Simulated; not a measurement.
# S7P2Hg2, r2SCAN: a self-consistent calculation at fixed positions

Program: an electronic-structure code (development build), plane waves with its own PAW datasets. The cell matches entry 1537460 of the Crystallography Open Database, at 1.013 times its volume per atom.

## Input

Lengths are in Å, energies in eV and positions fractional. Keys for the starting density, mixing and convergence are left out.

```yaml
crystal:
  lattice:
    - [0.0, 5.852284, 0.0]
    - [5.46712, -2.926142, 0.0]
    - [1.952325, 0.0, -7.930513]
  atoms:
    - { symbol: S, position: [0.7886, 0.0526, 0.7638] }
    - { symbol: S, position: [0.736, 0.9474, 0.2362] }
    - { symbol: S, position: [0.6253, 0.5186, 0.6437] }
    - { symbol: S, position: [0.1067, 0.4814, 0.3563] }
    - { symbol: P, position: [0.9208, 0.8262, 0.7056] }
    - { symbol: P, position: [0.0946, 0.1738, 0.2944] }
    - { symbol: Hg, position: [0.2092, 0.4184, 0.8025] }
    - { symbol: Hg, position: [0.7908, 0.5816, 0.1975] }
    - { symbol: S, position: [0.1217, 0.7466, 0.8926] }
    - { symbol: S, position: [0.3751, 0.2534, 0.1074] }
    - { symbol: S, position: [0.2188, 0.0, 0.5] }
kpoints:
  mp_grid: { grid: [4, 4, 3], shift: [0.0, 0.5, 0.5] }
magnetization:
  spin_polarized: false
scf:
  occupations: { method: fermi_dirac, width: 0.0129 }
  lower_state_search: "off"
hamiltonian:
  pseudopotentials: { kind: paw }
  xc: r2scan
basis:
  ecutwfc: 500
```

## Result

- Free energy: -35517.5293 eV per cell, -3228.8663 eV per atom (its zero depends on the PAW datasets)
- Energy extrapolated to zero smearing: -35517.5293 eV per cell
- Valence electrons: 92
- k-points at the start of the run: 16
- Spin: not polarised

Electrons near each atom are the smooth valence density's integral over a sphere (radii in Å: S 1.32, P 1.39, Hg 1.40). The spheres may overlap, only waves up to 11 Å⁻¹ are summed, and the values aren't ionic charges.

| Atom | Electrons |
|---|---|
| S 1 | 5.43 |
| S 2 | 5.43 |
| S 3 | 5.43 |
| S 4 | 5.43 |
| P 5 | 5.53 |
| P 6 | 5.53 |
| Hg 7 | 18.56 |
| Hg 8 | 18.56 |
| S 9 | 5.44 |
| S 10 | 5.44 |
| S 11 | 5.50 |

Long-wave Fourier components of the smooth valence density, as its integral over the cell times exp(-iG·r), in electrons:

| h k l | d, Å | Re | Im |
|---|---|---|---|
| 0 0 1 | 7.931 | 6.96 | 0.00 |
| 0 1 0 | 5.309 | -22.3 | 0.00 |
| 1 0 0 | 5.125 | 16.1 | -1.57 |
| 1 -1 0 | 5.125 | 16.1 | -1.57 |
| 0 1 1 | 4.998 | -2.13 | 0.00 |
| 1 0 1 | 4.551 | 22.2 | 0.32 |
| 1 -1 -1 | 4.551 | 22.2 | 0.32 |
| 1 0 -1 | 4.095 | -20.7 | -0.34 |
| 1 -1 1 | 4.095 | -20.7 | -0.34 |
| 0 1 -1 | 3.992 | -14.3 | 0.00 |
| 0 0 2 | 3.965 | -31.7 | 0.00 |
| 0 1 2 | 3.619 | 21.6 | 0.00 |
| 1 0 2 | 3.328 | 12.8 | -0.84 |
| 1 -1 -2 | 3.328 | 12.8 | -0.84 |

This state isn't known to be the ground state.
